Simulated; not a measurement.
# OH2, a composed functional: a self-consistent calculation at fixed positions

Program: an electronic-structure code (development build), plane waves with its own PAW datasets. The system is an isolated atom, molecule or cluster in a periodic box.

## Input

Lengths are in Å, energies in eV and positions fractional. Keys for the starting density, mixing and convergence are left out.

```yaml
crystal:
  lattice:
    - [11.805495, 0.0, 0.0]
    - [0.0, 12.547941, 0.0]
    - [0.0, 0.0, 11.665538]
  atoms:
    - { symbol: O, position: [0.529219917, 0.504237885, 0.475913575] }
    - { symbol: H, position: [0.529728483, 0.442446157, 0.524086425] }
    - { symbol: H, position: [0.470271517, 0.557553843, 0.503564252] }
kpoints:
  mp_grid: { grid: [1, 1, 1], shift: [0, 0, 0] }
magnetization:
  spin_polarized: false
scf:
  occupations: { method: fermi_dirac }
hamiltonian:
  pseudopotentials: { kind: paw }
  xc:
    exchange: pbe
    correlation: pbe
    exx: { coeff: 0.389, omega: 0.201 }
basis:
  ecutwfc: 420
```

## Result

- Free energy: -598.9135 eV per cell, -199.6378 eV per atom (its zero depends on the PAW datasets)
- Valence electrons: 8
- k-points at the start of the run: 1
- Spin: not polarised

Electrons near each atom are the smooth valence density's integral over a sphere (radii in Å: O 0.95, H 0.66). The spheres may overlap, only waves up to 11 Å⁻¹ are summed, and the values aren't ionic charges.

| Atom | Electrons |
|---|---|
| O 1 | 5.96 |
| H 2 | 1.08 |
| H 3 | 0.93 |

Long-wave Fourier components of the smooth valence density, as its integral over the cell times exp(-iG·r), in electrons:

| h k l | d, Å | Re | Im |
|---|---|---|---|
| 0 1 0 | 12.548 | -7.75 | 0.17 |
| 1 0 0 | 11.806 | -7.66 | 1.18 |
| 0 0 1 | 11.665 | -7.70 | -0.87 |
| 1 1 0 | 8.598 | 7.45 | -1.32 |
| 1 -1 0 | 8.598 | 7.40 | -0.99 |
| 0 1 1 | 8.544 | 7.50 | 0.68 |
| 0 1 -1 | 8.544 | 7.42 | -1.02 |
| 1 0 1 | 8.298 | 7.53 | -0.31 |
| 1 0 -1 | 8.298 | 7.23 | -1.97 |
| 1 1 1 | 6.921 | -7.36 | 0.47 |
| 1 1 -1 | 6.921 | -6.99 | 2.08 |
| 1 -1 1 | 6.921 | -7.24 | 0.12 |
| 1 -1 -1 | 6.921 | -7.02 | 1.78 |
| 0 2 0 | 6.274 | 7.05 | -0.33 |

This state isn't known to be the ground state.
